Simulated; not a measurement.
# La2Fe2As2O2, PBE: a self-consistent calculation at fixed positions

Program: an electronic-structure code (development build), plane waves with its own PAW datasets. The cell matches entry 4107570 of the Crystallography Open Database, at 0.972 times its volume per atom.

## Input

Lengths are in Å, energies in eV and positions fractional. Keys for the starting density, mixing and convergence are left out.

```yaml
crystal:
  lattice:
    - [3.99785439, 0.0, 0.0]
    - [0.0, 3.99785439, 0.0]
    - [0.0, 0.0, 8.65972435]
  atoms:
    - { symbol: La, position: [0.25, 0.25, 0.14154] }
    - { symbol: La, position: [0.75, 0.75, 0.85846] }
    - { symbol: Fe, position: [0.75, 0.25, 0.5], spin: 4.0 }
    - { symbol: Fe, position: [0.25, 0.75, 0.5], spin: 4.0 }
    - { symbol: As, position: [0.25, 0.25, 0.6512] }
    - { symbol: As, position: [0.75, 0.75, 0.3488] }
    - { symbol: O, position: [0.75, 0.25, 0.0] }
    - { symbol: O, position: [0.25, 0.75, 0.0] }
kpoints:
  mp_grid: { grid: [5, 5, 2], shift: [0.5, 0.5, 0.5] }
magnetization:
  spin_polarized: true
scf:
  occupations: { method: gaussian, width: 0.1244 }
hamiltonian:
  pseudopotentials: { kind: paw }
  xc: pbe
basis:
  ecutwfc: 420
```

## Result

- Free energy: -32317.7422 eV per cell, -4039.7178 eV per atom (its zero depends on the PAW datasets)
- Energy extrapolated to zero smearing: -32317.7178 eV per cell
- Valence electrons: 96
- k-points at the start of the run: 25 (the crystal's symmetry wasn't imposed)
- Spin: collinear
- Total spin moment of the cell: about 0.0 μB

Electrons near each atom are the smooth valence density's integral over a sphere (radii in Å: La 1.40, Fe 1.40, As 1.40, O 0.95). The spheres may overlap, only waves up to 11 Å⁻¹ are summed, and the values aren't ionic charges. The spin moments are the program's own, from other spheres that don't overlap.

| Atom | Electrons | Spin moment, μB |
|---|---|---|
| La 1 | 8.35 | 0.00 |
| La 2 | 8.35 | 0.00 |
| Fe 3 | 15.82 | 1.73 |
| Fe 4 | 15.82 | -1.73 |
| As 5 | 14.38 | 0.00 |
| As 6 | 14.38 | 0.00 |
| O 7 | 5.74 | -0.01 |
| O 8 | 5.74 | 0.01 |

Long-wave Fourier components of the smooth valence density, as its integral over the cell times exp(-iG·r), in electrons:

| h k l | d, Å | Re | Im |
|---|---|---|---|
| 0 0 1 | 8.660 | -23.4 | 0.00 |
| 0 0 2 | 4.330 | 27.1 | 0.00 |
| 0 1 1 | 3.630 | 10.0 | 0.00 |
| 0 1 -1 | 3.630 | -10.0 | 0.00 |
| 1 0 1 | 3.630 | 10.0 | 0.00 |
| 1 0 -1 | 3.630 | -10.0 | 0.00 |
| 0 1 2 | 2.937 | -26.4 | 0.00 |
| 0 1 -2 | 2.937 | 26.4 | 0.00 |
| 1 0 2 | 2.937 | -26.4 | 0.00 |
| 1 0 -2 | 2.937 | 26.4 | 0.00 |
| 0 0 3 | 2.887 | -1.35 | 0.00 |
| 1 1 0 | 2.827 | 4.17 | 0.00 |
| 1 -1 0 | 2.827 | -4.17 | 0.00 |
| 1 1 1 | 2.687 | -6.28 | 0.00 |

This state isn't known to be the ground state.
